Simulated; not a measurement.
# LiZnAs, a composed functional: a self-consistent calculation at fixed positions

Program: an electronic-structure code (development build), plane waves with its own PAW datasets. The cell is a known structure type with other elements put in, at an estimated volume. It was generated, and needn't be a real material.

## Input

Lengths are in Å, energies in eV and positions fractional. Keys for the starting density, mixing and convergence are left out.

```yaml
crystal:
  lattice:
    - [0.0, 2.995873, 2.995873]
    - [2.995873, 0.0, 2.995873]
    - [2.995873, 2.995873, 0.0]
  atoms:
    - { symbol: Li, position: [0.75, 0.75, 0.75] }
    - { symbol: Zn, position: [0.25, 0.25, 0.25] }
    - { symbol: As, position: [0.0, 0.0, 0.0] }
kpoints:
  mp_grid: { grid: [5, 5, 5], shift: [0.0, 0.0, 0.0] }
magnetization:
  spin_polarized: false
scf:
  occupations: { method: gaussian, width: 0.0529 }
  lower_state_search: "off"
hamiltonian:
  pseudopotentials: { kind: paw }
  xc: { exchange: { pbe: 0.52, rpbe: 0.48 }, correlation: pbe }
basis:
  ecutwfc: 420
```

## Result

- Free energy: -8387.1518 eV per cell, -2795.7173 eV per atom (its zero depends on the PAW datasets)
- Energy extrapolated to zero smearing: -8387.1518 eV per cell
- Valence electrons: 30
- k-points at the start of the run: 10
- Spin: not polarised

Electrons near each atom are the smooth valence density's integral over a sphere (radii in Å: Li 1.40, Zn 1.40, As 1.40). The spheres may overlap, only waves up to 11 Å⁻¹ are summed, and the values aren't ionic charges.

| Atom | Electrons |
|---|---|
| Li 1 | 2.83 |
| Zn 2 | 11.26 |
| As 3 | 14.26 |

Long-wave Fourier components of the smooth valence density, as its integral over the cell times exp(-iG·r), in electrons:

| h k l | d, Å | Re | Im |
|---|---|---|---|
| 0 1 0 | 3.459 | 11.0 | -7.05 |
| 1 0 0 | 3.459 | 11.0 | -7.05 |
| 1 1 1 | 3.459 | 11.0 | 7.05 |
| 0 0 1 | 3.459 | 11.0 | -7.05 |
| 0 1 1 | 2.996 | -0.15 | 0.00 |
| 1 0 1 | 2.996 | -0.15 | 0.00 |
| 1 1 0 | 2.996 | -0.15 | 0.00 |
| 1 1 2 | 2.118 | 15.7 | 0.00 |
| 1 2 1 | 2.118 | 15.7 | 0.00 |
| 1 -1 0 | 2.118 | 15.7 | 0.00 |
| 2 1 1 | 2.118 | 15.7 | 0.00 |
| 0 1 -1 | 2.118 | 15.7 | 0.00 |
| 1 0 -1 | 2.118 | 15.7 | 0.00 |
| 0 1 2 | 1.807 | 6.32 | 4.43 |

This state isn't known to be the ground state.
